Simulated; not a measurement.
# Pb6P3, r2SCAN: a self-consistent calculation at fixed positions

Program: an electronic-structure code (development build), plane waves with its own PAW datasets. The cell is a known structure type with other elements put in, at an estimated volume. It was generated, and needn't be a real material.

## Input

Lengths are in Å, energies in eV and positions fractional. Keys for the starting density, mixing and convergence are left out.

```yaml
crystal:
  lattice:
    - [7.506557, 0.0, 0.0]
    - [-3.753278, 6.500873, 0.0]
    - [0.0, 0.0, 4.266716]
  atoms:
    - { symbol: Pb, position: [0.74, 0.0, 0.0] }
    - { symbol: Pb, position: [0.0, 0.74, 0.0] }
    - { symbol: Pb, position: [0.26, 0.26, 0.0] }
    - { symbol: P, position: [0.3333, 0.6667, 0.125] }
    - { symbol: P, position: [0.6667, 0.3333, 0.875] }
    - { symbol: Pb, position: [0.4, 0.0, 0.5] }
    - { symbol: Pb, position: [0.0, 0.4, 0.5] }
    - { symbol: Pb, position: [0.6, 0.6, 0.5] }
    - { symbol: P, position: [0.0, 0.0, 0.5] }
kpoints:
  mp_grid: { grid: [3, 3, 4], shift: [0.0, 0.0, 0.0] }
magnetization:
  spin_polarized: false
scf:
  occupations: { method: fermi_dirac }
  lower_state_search: "off"
hamiltonian:
  pseudopotentials: { kind: paw }
  xc: r2scan
basis:
  ecutwfc: 500
```

## Result

- Free energy: -73799.2390 eV per cell, -8199.9154 eV per atom (its zero depends on the PAW datasets)
- Energy extrapolated to zero smearing: -73799.1474 eV per cell
- Valence electrons: 99
- k-points at the start of the run: 14
- Spin: not polarised

Electrons near each atom are the smooth valence density's integral over a sphere (radii in Å: Pb 1.40, P 1.39). The spheres may overlap, only waves up to 11 Å⁻¹ are summed, and the values aren't ionic charges.

| Atom | Electrons |
|---|---|
| Pb 1 | 12.10 |
| Pb 2 | 12.10 |
| Pb 3 | 12.10 |
| P 4 | 4.43 |
| P 5 | 4.43 |
| Pb 6 | 12.04 |
| Pb 7 | 12.04 |
| Pb 8 | 12.04 |
| P 9 | 4.45 |

Long-wave Fourier components of the smooth valence density, as its integral over the cell times exp(-iG·r), in electrons:

| h k l | d, Å | Re | Im |
|---|---|---|---|
| 0 1 0 | 6.501 | 3.06 | 0.00 |
| 1 0 0 | 6.501 | 3.06 | 0.00 |
| 1 -1 0 | 6.501 | 3.05 | 0.00 |
| 0 0 1 | 4.267 | 1.29 | 0.00 |
| 1 1 0 | 3.753 | -14.1 | -0.02 |
| 1 -2 0 | 3.753 | -14.1 | -0.02 |
| 2 -1 0 | 3.753 | -14.1 | 0.02 |
| 0 1 1 | 3.567 | 11.9 | 0.00 |
| 0 1 -1 | 3.567 | 5.89 | 0.00 |
| 1 0 1 | 3.567 | 5.89 | 0.00 |
| 1 0 -1 | 3.567 | 11.9 | 0.00 |
| 1 -1 1 | 3.567 | 11.9 | 0.00 |
| 1 -1 -1 | 3.567 | 5.89 | 0.00 |
| 0 2 0 | 3.250 | 5.06 | 0.00 |

This state isn't known to be the ground state.
